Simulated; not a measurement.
# SrSn2P2, a composed functional: a self-consistent calculation at fixed positions

Program: an electronic-structure code (development build), plane waves with its own PAW datasets. The cell is a known structure type with other elements put in, at an estimated volume, with no exact symmetry. It was generated, and needn't be a real material.

## Input

Lengths are in Å, energies in eV and positions fractional. Keys for the starting density, mixing and convergence are left out.

```yaml
crystal:
  lattice:
    - [2.06293877, 3.49911579, 0.00715091]
    - [-2.01027388, 3.46870959, -0.0150663]
    - [0.02952517, -2.33229314, 8.48440769]
  atoms:
    - { symbol: Sr, position: [0.983891, 0.026315, 0.985717] }
    - { symbol: Sn, position: [0.220025, 0.20106, 0.622962] }
    - { symbol: Sn, position: [0.790972, 0.787509, 0.380345] }
    - { symbol: P, position: [0.403174, 0.386122, 0.224633] }
    - { symbol: P, position: [0.583254, 0.592871, 0.754257] }
kpoints:
  mp_grid: { grid: [5, 5, 2], shift: [0.0, 0.0, 0.5] }
magnetization:
  spin_polarized: false
scf:
  occupations: { method: cold, width: 0.0532 }
  lower_state_search: "off"
hamiltonian:
  pseudopotentials: { kind: paw }
  xc: { exchange: rpw86, correlation: pbe }
basis:
  ecutwfc: 420
```

## Result

- Free energy: -17268.3080 eV per cell, -3453.6616 eV per atom (its zero depends on the PAW datasets)
- Energy extrapolated to zero smearing: -17268.3080 eV per cell
- Valence electrons: 48
- k-points at the start of the run: 25
- Spin: not polarised

Electrons near each atom are the smooth valence density's integral over a sphere (radii in Å: Sr 1.40, Sn 1.40, P 1.39). The spheres may overlap, only waves up to 11 Å⁻¹ are summed, and the values aren't ionic charges.

| Atom | Electrons |
|---|---|
| Sr 1 | 8.09 |
| Sn 2 | 12.36 |
| Sn 3 | 12.26 |
| P 4 | 4.55 |
| P 5 | 4.67 |

Long-wave Fourier components of the smooth valence density, as its integral over the cell times exp(-iG·r), in electrons:

| h k l | d, Å | Re | Im |
|---|---|---|---|
| 0 0 1 | 8.481 | -9.04 | 1.02 |
| 0 0 2 | 4.241 | 1.35 | 0.31 |
| 1 0 0 | 3.510 | 5.33 | 0.23 |
| 0 1 0 | 3.456 | 6.36 | -0.98 |
| 1 1 -1 | 3.453 | 6.59 | -0.94 |
| 1 0 -1 | 3.402 | -7.56 | 0.38 |
| 0 1 -1 | 3.378 | -7.80 | -2.02 |
| 1 1 0 | 3.358 | -8.90 | -0.22 |
| 1 0 1 | 3.104 | 10.8 | 0.27 |
| 1 1 -2 | 3.058 | 9.65 | -0.94 |
| 0 1 1 | 3.048 | 9.80 | -0.52 |
| 0 1 -2 | 2.894 | 22.7 | -0.83 |
| 1 0 -2 | 2.894 | 23.2 | -0.84 |
| 1 1 1 | 2.871 | 22.8 | 0.56 |

This state isn't known to be the ground state.
